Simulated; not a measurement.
# Na6P2S8, PBE: a self-consistent calculation at fixed positions

Program: an electronic-structure code (development build), plane waves with its own PAW datasets. The cell is strained, with displaced atoms. It was generated, and needn't be a real material.

## Input

Lengths are in Å, energies in eV and positions fractional. Keys for the starting density, mixing and convergence are left out.

```yaml
crystal:
  lattice:
    - [7.180265, 0.003021, 0.162719]
    - [0.003021, 7.177574, -0.11188]
    - [0.16563, -0.113882, 7.071869]
  atoms:
    - { symbol: Na, position: [0.999942, 0.497342, 0.43197] }
    - { symbol: Na, position: [0.498984, 0.00326, 0.57276] }
    - { symbol: Na, position: [0.495804, 0.00895, 0.073131] }
    - { symbol: Na, position: [0.000347, 0.49965, 0.921512] }
    - { symbol: Na, position: [0.991157, 0.992864, 0.99765] }
    - { symbol: Na, position: [0.496745, 0.494863, 0.493928] }
    - { symbol: P, position: [0.993503, 0.996361, 0.503543] }
    - { symbol: P, position: [0.500234, 0.503491, 0.004993] }
    - { symbol: S, position: [0.31258, 0.353047, 0.163053] }
    - { symbol: S, position: [0.352027, 0.685094, 0.836102] }
    - { symbol: S, position: [0.684623, 0.656561, 0.16367] }
    - { symbol: S, position: [0.657086, 0.309515, 0.83266] }
    - { symbol: S, position: [0.815719, 0.150971, 0.339706] }
    - { symbol: S, position: [0.845399, 0.805849, 0.658533] }
    - { symbol: S, position: [0.186231, 0.842532, 0.335366] }
    - { symbol: S, position: [0.163655, 0.186615, 0.660444] }
kpoints:
  mp_grid: { grid: [3, 3, 3], shift: [0.0, 0.0, 0.5] }
magnetization:
  spin_polarized: false
scf:
  occupations: { method: methfessel_paxton, width: 0.1926 }
  lower_state_search: "off"
hamiltonian:
  pseudopotentials: { kind: paw }
  xc: pbe
basis:
  ecutwfc: 420
```

## Result

- Free energy: -17660.3320 eV per cell, -1103.7708 eV per atom (its zero depends on the PAW datasets)
- Energy extrapolated to zero smearing: -17660.3320 eV per cell
- Valence electrons: 112
- k-points at the start of the run: 14
- Spin: not polarised

Electrons near each atom are the smooth valence density's integral over a sphere (radii in Å: Na 1.40, P 1.39, S 1.32). The spheres may overlap, only waves up to 11 Å⁻¹ are summed, and the values aren't ionic charges.

| Atom | Electrons |
|---|---|
| Na 1 | 8.22 |
| Na 2 | 8.23 |
| Na 3 | 8.21 |
| Na 4 | 8.21 |
| Na 5 | 8.19 |
| Na 6 | 8.20 |
| P 7 | 5.33 |
| P 8 | 5.38 |
| S 9 | 5.46 |
| S 10 | 5.39 |
| S 11 | 5.42 |
| S 12 | 5.39 |
| S 13 | 5.40 |
| S 14 | 5.45 |
| S 15 | 5.42 |
| S 16 | 5.36 |

Long-wave Fourier components of the smooth valence density, as its integral over the cell times exp(-iG·r), in electrons:

| h k l | d, Å | Re | Im |
|---|---|---|---|
| 0 1 0 | 7.175 | -0.31 | -0.18 |
| 1 0 0 | 7.175 | -0.34 | 0.08 |
| 0 0 1 | 7.064 | -0.64 | 0.22 |
| 1 0 1 | 5.154 | -0.72 | 0.90 |
| 0 1 -1 | 5.115 | -0.17 | 0.47 |
| 1 1 0 | 5.078 | -1.22 | 1.67 |
| 1 -1 0 | 5.068 | -0.84 | -0.35 |
| 0 1 1 | 4.956 | 0.44 | 0.54 |
| 1 0 -1 | 4.921 | 0.03 | -0.39 |
| 1 -1 1 | 4.229 | 0.47 | -0.66 |
| 1 1 1 | 4.143 | 0.65 | -0.74 |
| 1 1 -1 | 4.104 | 0.16 | 1.16 |
| 1 -1 -1 | 4.015 | -0.19 | 0.92 |
| 0 2 0 | 3.587 | 32.3 | -0.04 |

This state isn't known to be the ground state.
